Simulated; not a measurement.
# Cs2YCl6Na, PBEsol: a self-consistent calculation at fixed positions

Program: an electronic-structure code (development build), plane waves with its own PAW datasets. The cell is strained, with displaced atoms. It was generated, and needn't be a real material.

## Input

Lengths are in Å, energies in eV and positions fractional. Keys for the starting density, mixing and convergence are left out.

```yaml
crystal:
  lattice:
    - [0.137629, 5.462812, 5.444078]
    - [5.686772, 0.001769, 5.579938]
    - [5.643869, 5.555769, 0.044672]
  atoms:
    - { symbol: Cs, position: [0.253164, 0.255061, 0.249283] }
    - { symbol: Cs, position: [0.731582, 0.746957, 0.759577] }
    - { symbol: "Y", position: [0.002148, 0.995742, 0.996441] }
    - { symbol: Cl, position: [0.757495, 0.245811, 0.247065] }
    - { symbol: Cl, position: [0.236466, 0.758978, 0.241525] }
    - { symbol: Cl, position: [0.238852, 0.756516, 0.745957] }
    - { symbol: Cl, position: [0.76254, 0.253342, 0.742179] }
    - { symbol: Cl, position: [0.243694, 0.245731, 0.751242] }
    - { symbol: Cl, position: [0.75221, 0.753209, 0.252228] }
    - { symbol: Na, position: [0.509799, 0.4972, 0.493739] }
kpoints:
  mp_grid: { grid: [3, 3, 3], shift: [0.0, 0.0, 0.5] }
magnetization:
  spin_polarized: false
scf:
  occupations: { method: fermi_dirac, width: 0.0159 }
  lower_state_search: "off"
hamiltonian:
  pseudopotentials: { kind: paw }
  xc: pbesol
basis:
  ecutwfc: 420
```

## Result

- Free energy: -22828.4709 eV per cell, -2282.8471 eV per atom (its zero depends on the PAW datasets)
- Energy extrapolated to zero smearing: -22828.4709 eV per cell
- Valence electrons: 80
- k-points at the start of the run: 14
- Spin: not polarised

Electrons near each atom are the smooth valence density's integral over a sphere (radii in Å: Cs 1.40, Y 1.40, Cl 1.28, Na 1.40). The spheres may overlap, only waves up to 11 Å⁻¹ are summed, and the values aren't ionic charges.

| Atom | Electrons |
|---|---|
| Cs 1 | 6.67 |
| Cs 2 | 6.67 |
| Y 3 | 8.71 |
| Cl 4 | 6.19 |
| Cl 5 | 6.21 |
| Cl 6 | 6.19 |
| Cl 7 | 6.20 |
| Cl 8 | 6.20 |
| Cl 9 | 6.20 |
| Na 10 | 8.24 |

Long-wave Fourier components of the smooth valence density, as its integral over the cell times exp(-iG·r), in electrons:

| h k l | d, Å | Re | Im |
|---|---|---|---|
| 1 1 1 | 6.455 | 2.63 | 0.36 |
| 0 1 0 | 6.454 | 1.26 | 0.05 |
| 0 0 1 | 6.388 | 1.05 | -0.13 |
| 1 0 0 | 6.246 | 1.78 | 0.37 |
| 0 1 1 | 5.594 | 15.4 | 1.18 |
| 1 0 1 | 5.507 | 15.4 | -0.59 |
| 1 1 0 | 5.487 | 15.4 | -1.31 |
| 1 2 1 | 3.983 | 13.5 | 0.10 |
| 1 1 2 | 3.959 | 13.5 | -0.66 |
| 0 1 -1 | 3.921 | 13.4 | 0.52 |
| 1 -1 0 | 3.891 | 13.4 | -0.85 |
| 2 1 1 | 3.854 | 13.3 | 0.20 |
| 1 0 -1 | 3.854 | 13.1 | -0.88 |
| 1 2 2 | 3.404 | -0.40 | 0.16 |

This state isn't known to be the ground state.
